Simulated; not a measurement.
# Nb4O5FK, r2SCAN: a self-consistent calculation at fixed positions

Program: an electronic-structure code (development build), plane waves with its own PAW datasets. The cell is strained, with displaced atoms. It was generated, and needn't be a real material.

## Input

Lengths are in Å, energies in eV and positions fractional. Keys for the starting density, mixing and convergence are left out.

```yaml
crystal:
  lattice:
    - [4.315801, -0.017345, 0.129297]
    - [-0.017345, 4.124452, 0.082035]
    - [0.260679, 0.165393, 8.507939]
  atoms:
    - { symbol: Nb, position: [0.504174, 0.995231, 0.003954] }
    - { symbol: Nb, position: [0.016872, 0.477525, 0.004673] }
    - { symbol: O, position: [0.004985, 0.980159, 7.6e-05] }
    - { symbol: Nb, position: [0.484534, 0.481235, 0.219551] }
    - { symbol: Nb, position: [0.48237, 0.516537, 0.759845] }
    - { symbol: F, position: [0.498611, 0.510972, 0.504967] }
    - { symbol: O, position: [0.015057, 0.495136, 0.251327] }
    - { symbol: O, position: [0.507062, 0.001848, 0.249158] }
    - { symbol: O, position: [0.002268, 0.50034, 0.757665] }
    - { symbol: O, position: [0.526706, 0.018002, 0.749964] }
    - { symbol: K, position: [0.993616, 0.023934, 0.509639] }
kpoints:
  mp_grid: { grid: [4, 5, 2], shift: [0.0, 0.5, 0.0] }
magnetization:
  spin_polarized: false
scf:
  occupations: { method: fermi_dirac }
  lower_state_search: "off"
hamiltonian:
  pseudopotentials: { kind: paw }
  xc: r2scan
basis:
  ecutwfc: 500
```

## Result

- Free energy: -23460.8917 eV per cell, -2132.8083 eV per atom (its zero depends on the PAW datasets)
- Energy extrapolated to zero smearing: -23460.8497 eV per cell
- Valence electrons: 98
- k-points at the start of the run: 22
- Spin: not polarised

Electrons near each atom are the smooth valence density's integral over a sphere (radii in Å: Nb 1.40, O 0.95, F 0.96, K 1.40). The spheres may overlap, only waves up to 11 Å⁻¹ are summed, and the values aren't ionic charges.

| Atom | Electrons |
|---|---|
| Nb 1 | 11.69 |
| Nb 2 | 11.79 |
| O 3 | 5.83 |
| Nb 4 | 11.60 |
| Nb 5 | 11.46 |
| F 6 | 6.73 |
| O 7 | 5.73 |
| O 8 | 5.78 |
| O 9 | 5.73 |
| O 10 | 5.76 |
| K 11 | 7.83 |

Long-wave Fourier components of the smooth valence density, as the integral over the cell of the density times exp(-iG·r), in electrons:

| h k l | d, Å | Re | Im |
|---|---|---|---|
| 0 0 1 | 8.491 | 17.7 | 0.23 |
| 1 0 0 | 4.310 | -12.8 | -2.09 |
| 0 0 2 | 4.246 | -1.97 | -3.89 |
| 0 1 0 | 4.122 | -12.5 | -1.83 |
| 1 0 1 | 3.941 | 1.69 | -1.20 |
| 0 1 1 | 3.767 | 1.04 | 0.07 |
| 1 0 -1 | 3.752 | 3.59 | -1.41 |
| 0 1 -1 | 3.652 | 3.91 | -0.03 |
| 1 0 2 | 3.121 | 16.8 | 2.39 |
| 0 1 2 | 3.018 | 15.9 | 1.08 |
| 1 -1 0 | 2.994 | -2.90 | 5.05 |
| 1 1 0 | 2.964 | -2.84 | 2.69 |
| 1 0 -2 | 2.937 | 15.9 | -1.58 |
| 0 1 -2 | 2.900 | 16.2 | -0.72 |

This state isn't known to be the ground state.
